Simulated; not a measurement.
# Cs2Eu2Cl6, PBE: a self-consistent calculation at fixed positions

Program: an electronic-structure code (development build), plane waves with its own PAW datasets. The cell is strained, with displaced atoms. It was generated, and needn't be a real material.

## Input

Lengths are in Å, energies in eV and positions fractional. Keys for the starting density, mixing and convergence are left out.

```yaml
crystal:
  lattice:
    - [11.506292, 0.43117, -0.511676]
    - [0.215585, 5.607669, 0.19154]
    - [-0.257257, 0.192602, 5.892896]
  atoms:
    - { symbol: Cs, position: [0.004046, 0.005699, 0.000161] }
    - { symbol: Cs, position: [0.500171, 0.997726, 0.997768] }
    - { symbol: Eu, position: [0.248284, 0.5014, 0.505081] }
    - { symbol: Eu, position: [0.751138, 0.489382, 0.51629] }
    - { symbol: Cl, position: [0.244639, 0.493404, 0.968665] }
    - { symbol: Cl, position: [0.746888, 0.493104, 0.966779] }
    - { symbol: Cl, position: [0.002992, 0.507153, 0.504996] }
    - { symbol: Cl, position: [0.494356, 0.503482, 0.494448] }
    - { symbol: Cl, position: [0.255178, 0.009846, 0.498819] }
    - { symbol: Cl, position: [0.748026, 0.005039, 0.484428] }
kpoints:
  mp_grid: { grid: [2, 3, 3], shift: [0.0, 0.0, 0.5] }
magnetization:
  spin_polarized: false
scf:
  occupations: { method: fermi_dirac }
  lower_state_search: "off"
hamiltonian:
  pseudopotentials: { kind: paw }
  xc: pbe
basis:
  ecutwfc: 420
```

## Result

- Free energy: -35359.2987 eV per cell, -3535.9299 eV per atom (its zero depends on the PAW datasets)
- Energy extrapolated to zero smearing: -35358.3460 eV per cell
- Valence electrons: 94
- k-points at the start of the run: 10
- Spin: not polarised

Electrons near each atom are the smooth valence density's integral over a sphere (radii in Å: Cs 1.40, Eu 1.40, Cl 1.28). The spheres may overlap, only waves up to 11 Å⁻¹ are summed, and the values aren't ionic charges.

| Atom | Electrons |
|---|---|
| Cs 1 | 6.67 |
| Cs 2 | 6.67 |
| Eu 3 | 14.79 |
| Eu 4 | 14.79 |
| Cl 5 | 6.22 |
| Cl 6 | 6.23 |
| Cl 7 | 6.22 |
| Cl 8 | 6.22 |
| Cl 9 | 6.24 |
| Cl 10 | 6.24 |

Long-wave Fourier components of the smooth valence density, as its integral over the cell times exp(-iG·r), in electrons:

| h k l | d, Å | Re | Im |
|---|---|---|---|
| 1 0 0 | 11.445 | 0.07 | -0.57 |
| 0 0 1 | 5.864 | -27.4 | 3.78 |
| 2 0 0 | 5.723 | -27.1 | -0.62 |
| 0 1 0 | 5.585 | -27.0 | -1.61 |
| 1 0 -1 | 5.425 | 0.61 | -0.09 |
| 1 1 0 | 5.186 | 0.27 | 0.05 |
| 1 0 1 | 5.035 | -0.41 | 0.57 |
| 1 -1 0 | 4.868 | -1.41 | 0.36 |
| 2 0 -1 | 4.298 | 24.5 | 2.10 |
| 0 1 1 | 4.198 | 24.4 | -3.85 |
| 2 1 0 | 4.168 | 24.0 | 2.24 |
| 1 -1 -1 | 3.948 | -0.24 | 0.41 |
| 1 1 1 | 3.934 | 0.93 | -1.11 |
| 2 0 1 | 3.920 | 23.3 | -4.02 |

This state isn't known to be the ground state.
